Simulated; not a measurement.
# Hf10C4, r2SCAN: a self-consistent calculation at fixed positions

Program: an electronic-structure code (development build), plane waves with its own PAW datasets. The cell is a known structure type with other elements put in, at an estimated volume. It was generated, and needn't be a real material.

## Input

Lengths are in Å, energies in eV and positions fractional. Keys for the starting density, mixing and convergence are left out.

```yaml
crystal:
  lattice:
    - [0.0, 5.099766, 0.0]
    - [6.489458, -2.549883, 0.0]
    - [0.761218, 0.0, -5.616058]
  atoms:
    - { symbol: Hf, position: [0.192, 0.198, 0.564] }
    - { symbol: Hf, position: [0.994, 0.802, 0.936] }
    - { symbol: Hf, position: [0.808, 0.802, 0.436] }
    - { symbol: Hf, position: [0.006, 0.198, 0.064] }
    - { symbol: Hf, position: [0.818, 0.444, 0.7] }
    - { symbol: Hf, position: [0.374, 0.556, 0.8] }
    - { symbol: Hf, position: [0.182, 0.556, 0.3] }
    - { symbol: Hf, position: [0.626, 0.444, 0.2] }
    - { symbol: Hf, position: [0.591, 0.0, 0.75] }
    - { symbol: Hf, position: [0.409, 0.0, 0.25] }
    - { symbol: C, position: [0.4163, 0.2246, 0.9257] }
    - { symbol: C, position: [0.1917, 0.7754, 0.5743] }
    - { symbol: C, position: [0.5837, 0.7754, 0.0743] }
    - { symbol: C, position: [0.8083, 0.2246, 0.4257] }
kpoints:
  mp_grid: { grid: [4, 3, 3], shift: [0.5, 0.5, 0.5] }
magnetization:
  spin_polarized: false
scf:
  occupations: { method: gaussian, width: 0.0364 }
  lower_state_search: "off"
hamiltonian:
  pseudopotentials: { kind: paw }
  xc: r2scan
basis:
  ecutwfc: 500
```

## Result

- Free energy: -158335.2251 eV per cell, -11309.6589 eV per atom (its zero depends on the PAW datasets)
- Energy extrapolated to zero smearing: -158335.2227 eV per cell
- Valence electrons: 276
- k-points at the start of the run: 18
- Spin: not polarised

Electrons near each atom are the smooth valence density's integral over a sphere (radii in Å: Hf 1.40, C 1.06). The spheres may overlap, only waves up to 11 Å⁻¹ are summed, and the values aren't ionic charges.

| Atom | Electrons |
|---|---|
| Hf 1 | 24.59 |
| Hf 2 | 24.59 |
| Hf 3 | 24.59 |
| Hf 4 | 24.59 |
| Hf 5 | 24.71 |
| Hf 6 | 24.71 |
| Hf 7 | 24.71 |
| Hf 8 | 24.71 |
| Hf 9 | 24.66 |
| Hf 10 | 24.66 |
| C 11 | 4.02 |
| C 12 | 4.02 |
| C 13 | 4.02 |
| C 14 | 4.02 |

Long-wave Fourier components of the smooth valence density, as its integral over the cell times exp(-iG·r), in electrons:

| h k l | d, Å | Re | Im |
|---|---|---|---|
| 0 1 0 | 6.431 | -8.96 | 0.00 |
| 1 0 0 | 4.741 | 6.72 | 0.00 |
| 1 -1 0 | 4.741 | 6.72 | 0.00 |
| 1 0 1 | 3.714 | -8.21 | 0.00 |
| 1 -1 -1 | 3.714 | 8.20 | 0.00 |
| 1 0 -1 | 3.537 | 14.5 | 0.00 |
| 1 -1 1 | 3.537 | -14.5 | 0.00 |
| 1 1 0 | 3.282 | -16.7 | 0.00 |
| 1 -2 0 | 3.282 | -16.7 | 0.00 |
| 0 2 0 | 3.215 | 24.4 | 0.00 |
| 1 1 1 | 2.970 | 30.9 | 0.00 |
| 1 -2 -1 | 2.970 | -30.9 | 0.00 |
| 0 0 2 | 2.808 | -36.0 | 0.00 |
| 1 1 -1 | 2.714 | 40.9 | 0.00 |

This state isn't known to be the ground state.
